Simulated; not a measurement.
# N6Mg6B2, a composed functional: a self-consistent calculation at fixed positions

Program: an electronic-structure code (development build), plane waves with its own PAW datasets. The cell is strained, with displaced atoms. It was generated, and needn't be a real material.

## Input

Lengths are in Å, energies in eV and positions fractional. Keys for the starting density, mixing and convergence are left out.

```yaml
crystal:
  lattice:
    - [1.764898, 3.062843, 0.001192]
    - [-1.771736, 3.066796, -0.003134]
    - [0.019572, -0.005072, 15.982095]
  atoms:
    - { symbol: "N", position: [0.338847, 0.336654, 0.252708] }
    - { symbol: "N", position: [0.664856, 0.676251, 0.750413] }
    - { symbol: "N", position: [0.010055, 0.989889, 0.085787] }
    - { symbol: "N", position: [0.003369, 0.013534, 0.584198] }
    - { symbol: "N", position: [0.000384, 0.029091, 0.418854] }
    - { symbol: "N", position: [0.006423, 0.00856, 0.918211] }
    - { symbol: Mg, position: [0.323404, 0.355741, 0.12185] }
    - { symbol: Mg, position: [0.678667, 0.647028, 0.625753] }
    - { symbol: Mg, position: [0.33882, 0.322998, 0.3747] }
    - { symbol: Mg, position: [0.664813, 0.675579, 0.878987] }
    - { symbol: Mg, position: [0.028914, 0.000405, 0.251277] }
    - { symbol: Mg, position: [0.991538, 0.995223, 0.747721] }
    - { symbol: B, position: [0.014231, 0.999109, 0.996826] }
    - { symbol: B, position: [0.99545, 0.003286, 0.501724] }
kpoints:
  mp_grid: { grid: [6, 6, 2], shift: [0.5, 0.0, 0.5] }
magnetization:
  spin_polarized: false
scf:
  occupations: { method: fermi_dirac }
  lower_state_search: "off"
hamiltonian:
  pseudopotentials: { kind: paw }
  xc: { exchange: { slater: 0.39, rpw86: 0.61 }, correlation: lyp }
basis:
  ecutwfc: 420
```

## Result

- Free energy: -14108.7349 eV per cell, -1007.7668 eV per atom (its zero depends on the PAW datasets)
- Energy extrapolated to zero smearing: -14108.7348 eV per cell
- Valence electrons: 96
- k-points at the start of the run: 36
- Spin: not polarised

Electrons near each atom are the smooth valence density's integral over a sphere (radii in Å: N 1.02, Mg 1.40, B 1.15). The spheres may overlap, only waves up to 11 Å⁻¹ are summed, and the values aren't ionic charges.

| Atom | Electrons |
|---|---|
| N 1 | 4.98 |
| N 2 | 4.97 |
| N 3 | 5.09 |
| N 4 | 5.21 |
| N 5 | 5.18 |
| N 6 | 5.29 |
| Mg 7 | 9.49 |
| Mg 8 | 9.55 |
| Mg 9 | 9.58 |
| Mg 10 | 9.46 |
| Mg 11 | 9.61 |
| Mg 12 | 9.61 |
| B 13 | 4.46 |
| B 14 | 4.51 |

Long-wave Fourier components of the smooth valence density, as its integral over the cell times exp(-iG·r), in electrons:

| h k l | d, Å | Re | Im |
|---|---|---|---|
| 0 0 1 | 15.982 | 0.01 | 0.02 |
| 0 0 2 | 7.991 | -13.0 | -0.12 |
| 0 0 3 | 5.327 | 1.54 | 0.19 |
| 0 0 4 | 3.995 | -11.9 | 0.51 |
| 0 0 5 | 3.196 | -2.47 | 0.37 |
| 0 1 0 | 3.066 | 12.6 | -0.58 |
| 1 1 0 | 3.065 | 13.5 | -1.89 |
| 1 0 0 | 3.060 | 13.7 | -1.29 |
| 0 1 -1 | 3.013 | 23.1 | 1.70 |
| 1 1 -1 | 3.010 | -22.0 | 1.27 |
| 0 1 1 | 3.010 | -23.8 | 2.40 |
| 1 1 1 | 3.010 | 21.7 | 0.56 |
| 1 0 1 | 3.007 | -25.7 | -0.35 |
| 1 0 -1 | 3.005 | 25.1 | -1.14 |

This state isn't known to be the ground state.
